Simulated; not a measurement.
# Ir4Th2, r2SCAN: a self-consistent calculation at fixed positions

Program: an electronic-structure code (development build), plane waves with its own PAW datasets. The cell is a known structure type with other elements put in, at an estimated volume. It was generated, and needn't be a real material.

## Input

Lengths are in Å, energies in eV and positions fractional. Keys for the starting density, mixing and convergence are left out.

```yaml
crystal:
  lattice:
    - [0.0, 3.876809, 3.876809]
    - [3.876809, 0.0, 3.876809]
    - [3.876809, 3.876809, 0.0]
  atoms:
    - { symbol: Ir, position: [0.625, 0.625, 0.625] }
    - { symbol: Ir, position: [0.125, 0.625, 0.625] }
    - { symbol: Ir, position: [0.625, 0.625, 0.125] }
    - { symbol: Ir, position: [0.625, 0.125, 0.625] }
    - { symbol: Th, position: [0.0, 0.0, 0.0] }
    - { symbol: Th, position: [0.25, 0.25, 0.25] }
kpoints:
  mp_grid: { grid: [4, 4, 4], shift: [0.0, 0.0, 0.0] }
magnetization:
  spin_polarized: false
scf:
  occupations: { method: fermi_dirac }
  lower_state_search: "off"
hamiltonian:
  pseudopotentials: { kind: paw }
  xc: r2scan
basis:
  ecutwfc: 500
```

## Result

- Free energy: -74289.1872 eV per cell, -12381.5312 eV per atom (its zero depends on the PAW datasets)
- Energy extrapolated to zero smearing: -74289.0910 eV per cell
- Valence electrons: 92
- k-points at the start of the run: 8
- Spin: not polarised

Electrons near each atom are the smooth valence density's integral over a sphere (radii in Å: Ir 1.40, Th 1.40). The spheres may overlap, only waves up to 11 Å⁻¹ are summed, and the values aren't ionic charges.

| Atom | Electrons |
|---|---|
| Ir 1 | 16.08 |
| Ir 2 | 16.08 |
| Ir 3 | 16.08 |
| Ir 4 | 16.08 |
| Th 5 | 8.62 |
| Th 6 | 8.62 |

Long-wave Fourier components of the smooth valence density, as its integral over the cell times exp(-iG·r), in electrons:

| h k l | d, Å | Re | Im |
|---|---|---|---|
| 0 1 0 | 4.477 | -11.8 | 11.8 |
| 1 0 0 | 4.477 | -11.8 | 11.8 |
| 0 0 1 | 4.477 | -11.8 | 11.8 |
| 1 1 1 | 4.477 | -11.8 | -11.8 |
| 1 -1 0 | 2.741 | 5.99 | 0.00 |
| 0 1 -1 | 2.741 | 5.99 | 0.00 |
| 1 0 -1 | 2.741 | 5.99 | 0.00 |
| 1 2 1 | 2.741 | 5.99 | 0.00 |
| 2 1 1 | 2.741 | 5.99 | 0.00 |
| 1 1 2 | 2.741 | 5.99 | 0.00 |
| 0 2 1 | 2.338 | 12.4 | 12.4 |
| 1 1 -1 | 2.338 | 12.4 | -12.4 |
| 1 -1 1 | 2.338 | 12.4 | -12.4 |
| 1 -1 -1 | 2.338 | 12.4 | 12.4 |

This state isn't known to be the ground state.
